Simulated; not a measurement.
# CuBr, HSE06: a self-consistent calculation at fixed positions

Program: an electronic-structure code (development build), plane waves with its own PAW datasets. The cell matches entry 9013929 of the Crystallography Open Database, at 0.989 times its volume per atom.

## Input

Lengths are in Å, energies in eV and positions fractional. Keys for the starting density, mixing and convergence are left out.

```yaml
crystal:
  lattice:
    - [0.0, 2.83768838, 2.83768838]
    - [2.83768838, 0.0, 2.83768838]
    - [2.83768838, 2.83768838, 0.0]
  atoms:
    - { symbol: Cu, position: [0.0, 0.0, 0.0], spin: 1.0 }
    - { symbol: Br, position: [0.25, 0.25, 0.25], spin: 0.0 }
kpoints:
  mp_grid: { grid: [3, 3, 3], shift: [0, 0, 0] }
magnetization:
  spin_polarized: true
scf:
  occupations: { method: methfessel_paxton, width: 0.0328 }
hamiltonian:
  pseudopotentials: { kind: paw }
  xc: hse06
basis:
  ecutwfc: 420
```

## Result

The hybrid ran on the mesh above. Its free energy and density were then corrected to a 6×6×6 mesh, by adding the change that a PBE run showed between the two meshes.

- Free energy: -9410.1771 eV per cell, -4705.0886 eV per atom (its zero depends on the PAW datasets)
- Valence electrons: 26
- k-points at the start of the run: 4
- Spin: collinear, with every site's spin moment under 0.01 μB

Electrons near each atom are the smooth valence density's integral over a sphere (radii in Å: Cu 1.40, Br 1.40). The spheres may overlap, only waves up to 11 Å⁻¹ are summed, and the values aren't ionic charges.

| Atom | Electrons |
|---|---|
| Cu 1 | 18.38 |
| Br 2 | 6.25 |

Long-wave Fourier components of the smooth valence density, as its integral over the cell times exp(-iG·r), in electrons:

| h k l | d, Å | Re | Im |
|---|---|---|---|
| 0 0 1 | 3.277 | 15.2 | -3.30 |
| 0 1 0 | 3.277 | 15.2 | -3.30 |
| 1 0 0 | 3.277 | 15.2 | -3.30 |
| 1 1 1 | 3.277 | 15.2 | 3.30 |
| 0 1 1 | 2.838 | 11.7 | 0.00 |
| 1 0 1 | 2.838 | 11.7 | 0.00 |
| 1 1 0 | 2.838 | 11.7 | 0.00 |
| 0 1 -1 | 2.006 | 12.3 | 0.00 |
| 1 0 -1 | 2.006 | 12.3 | 0.00 |
| 1 1 2 | 2.006 | 12.3 | 0.00 |
| 1 2 1 | 2.006 | 12.3 | 0.00 |
| 1 -1 0 | 2.006 | 12.3 | 0.00 |
| 2 1 1 | 2.006 | 12.3 | 0.00 |
| 0 1 2 | 1.711 | 10.1 | 0.16 |

This state isn't known to be the ground state.
